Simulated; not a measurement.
# C12P4, r2SCAN: a self-consistent calculation at fixed positions

Program: an electronic-structure code (development build), plane waves with its own PAW datasets. The cell is a known structure type with other elements put in, at an estimated volume. It was generated, and needn't be a real material.

## Input

Lengths are in Å, energies in eV and positions fractional. Keys for the starting density, mixing and convergence are left out.

```yaml
crystal:
  lattice:
    - [4.987284, 0.0, 0.0]
    - [0.0, 6.630713, 0.0]
    - [0.0, 0.0, 4.432695]
  atoms:
    - { symbol: C, position: [0.18444, 0.05924, 0.33429] }
    - { symbol: C, position: [0.31556, 0.94076, 0.83429] }
    - { symbol: C, position: [0.68444, 0.44076, 0.16571] }
    - { symbol: C, position: [0.81556, 0.55924, 0.66571] }
    - { symbol: C, position: [0.81556, 0.94076, 0.66571] }
    - { symbol: C, position: [0.68444, 0.05924, 0.16571] }
    - { symbol: C, position: [0.31556, 0.55924, 0.83429] }
    - { symbol: C, position: [0.18444, 0.44076, 0.33429] }
    - { symbol: C, position: [0.03445, 0.25, 0.83616] }
    - { symbol: C, position: [0.46555, 0.75, 0.33616] }
    - { symbol: C, position: [0.53445, 0.25, 0.66384] }
    - { symbol: C, position: [0.96555, 0.75, 0.16384] }
    - { symbol: P, position: [0.89822, 0.25, 0.44879] }
    - { symbol: P, position: [0.60178, 0.75, 0.94879] }
    - { symbol: P, position: [0.39822, 0.25, 0.05121] }
    - { symbol: P, position: [0.10178, 0.75, 0.55121] }
kpoints:
  mp_grid: { grid: [4, 3, 4], shift: [0.5, 0.5, 0.0] }
magnetization:
  spin_polarized: false
scf:
  occupations: { method: fermi_dirac }
  lower_state_search: "off"
hamiltonian:
  pseudopotentials: { kind: paw }
  xc: r2scan
basis:
  ecutwfc: 500
```

## Result

- Free energy: -6005.6472 eV per cell, -375.3529 eV per atom (its zero depends on the PAW datasets)
- Energy extrapolated to zero smearing: -6005.5316 eV per cell
- Valence electrons: 68
- k-points at the start of the run: 12
- Spin: not polarised

Electrons near each atom are the smooth valence density's integral over a sphere (radii in Å: C 1.06, P 1.39). The spheres may overlap, only waves up to 11 Å⁻¹ are summed, and the values aren't ionic charges.

| Atom | Electrons |
|---|---|
| C 1 | 3.46 |
| C 2 | 3.46 |
| C 3 | 3.46 |
| C 4 | 3.46 |
| C 5 | 3.46 |
| C 6 | 3.46 |
| C 7 | 3.46 |
| C 8 | 3.46 |
| C 9 | 3.53 |
| C 10 | 3.53 |
| C 11 | 3.53 |
| C 12 | 3.53 |
| P 13 | 5.72 |
| P 14 | 5.72 |
| P 15 | 5.72 |
| P 16 | 5.72 |

Long-wave Fourier components of the smooth valence density, as its integral over the cell times exp(-iG·r), in electrons:

| h k l | d, Å | Re | Im |
|---|---|---|---|
| 0 1 1 | 3.685 | -0.57 | 0.00 |
| 0 1 -1 | 3.685 | 0.57 | 0.00 |
| 0 2 0 | 3.315 | -3.55 | 0.00 |
| 1 0 1 | 3.313 | -5.20 | 0.00 |
| 1 0 -1 | 3.313 | -5.20 | 0.00 |
| 1 1 1 | 2.964 | -1.67 | 0.00 |
| 1 1 -1 | 2.964 | -1.67 | 0.00 |
| 1 -1 1 | 2.964 | 1.67 | 0.00 |
| 1 -1 -1 | 2.964 | 1.67 | 0.00 |
| 2 0 0 | 2.494 | -1.78 | 0.00 |
| 1 2 1 | 2.344 | -2.63 | 0.00 |
| 1 2 -1 | 2.344 | -2.63 | 0.00 |
| 1 -2 1 | 2.344 | -2.63 | 0.00 |
| 1 -2 -1 | 2.344 | -2.63 | 0.00 |

This state isn't known to be the ground state.
